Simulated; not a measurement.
# HgI2, PBE: a self-consistent calculation at fixed positions

Program: an electronic-structure code (development build), plane waves with its own PAW datasets. The cell is a known structure type with other elements put in, at an estimated volume. It was generated, and needn't be a real material.

## Input

Lengths are in Å, energies in eV and positions fractional. Keys for the starting density, mixing and convergence are left out.

```yaml
crystal:
  lattice:
    - [4.353511, 0.0, 0.0]
    - [-2.176755, 3.770251, 0.0]
    - [0.0, -2.513497, 6.877898]
  atoms:
    - { symbol: Hg, position: [0.0, 0.0, 0.0] }
    - { symbol: I, position: [0.25, 0.5, 0.75] }
    - { symbol: I, position: [0.75, 0.5, 0.25] }
kpoints:
  mp_grid: { grid: [5, 5, 3], shift: [0.0, 0.5, 0.0] }
magnetization:
  spin_polarized: false
scf:
  occupations: { method: fermi_dirac, width: 0.0803 }
  lower_state_search: "off"
hamiltonian:
  pseudopotentials: { kind: paw }
  xc: pbe
basis:
  ecutwfc: 420
```

## Result

- Free energy: -28839.9425 eV per cell, -9613.3142 eV per atom (its zero depends on the PAW datasets)
- Energy extrapolated to zero smearing: -28839.9424 eV per cell
- Valence electrons: 54
- k-points at the start of the run: 24
- Spin: not polarised

Electrons near each atom are the smooth valence density's integral over a sphere (radii in Å: Hg 1.40, I 1.40). The spheres may overlap, only waves up to 11 Å⁻¹ are summed, and the values aren't ionic charges.

| Atom | Electrons |
|---|---|
| Hg 1 | 18.42 |
| I 2 | 15.04 |
| I 3 | 15.04 |

Long-wave Fourier components of the smooth valence density, as the integral over the cell of the density times exp(-iG·r), in electrons:

| h k l | d, Å | Re | Im |
|---|---|---|---|
| 0 0 1 | 6.878 | 18.0 | 0.00 |
| 0 1 -1 | 3.709 | 14.4 | 0.00 |
| 1 0 0 | 3.709 | 14.4 | 0.00 |
| 1 -1 0 | 3.709 | 14.4 | 0.00 |
| 0 1 0 | 3.541 | -8.93 | 0.00 |
| 1 0 -1 | 3.541 | -8.93 | 0.00 |
| 1 -1 1 | 3.541 | -8.93 | 0.00 |
| 0 0 2 | 3.439 | -8.67 | 0.00 |
| 0 1 -2 | 3.044 | 33.1 | 0.00 |
| 1 -1 -1 | 3.044 | 33.1 | 0.00 |
| 1 0 1 | 3.044 | 33.1 | 0.00 |
| 0 1 1 | 2.784 | 11.6 | 0.00 |
| 1 0 -2 | 2.784 | 11.6 | 0.00 |
| 1 -1 2 | 2.784 | 11.6 | 0.00 |

This state isn't known to be the ground state.
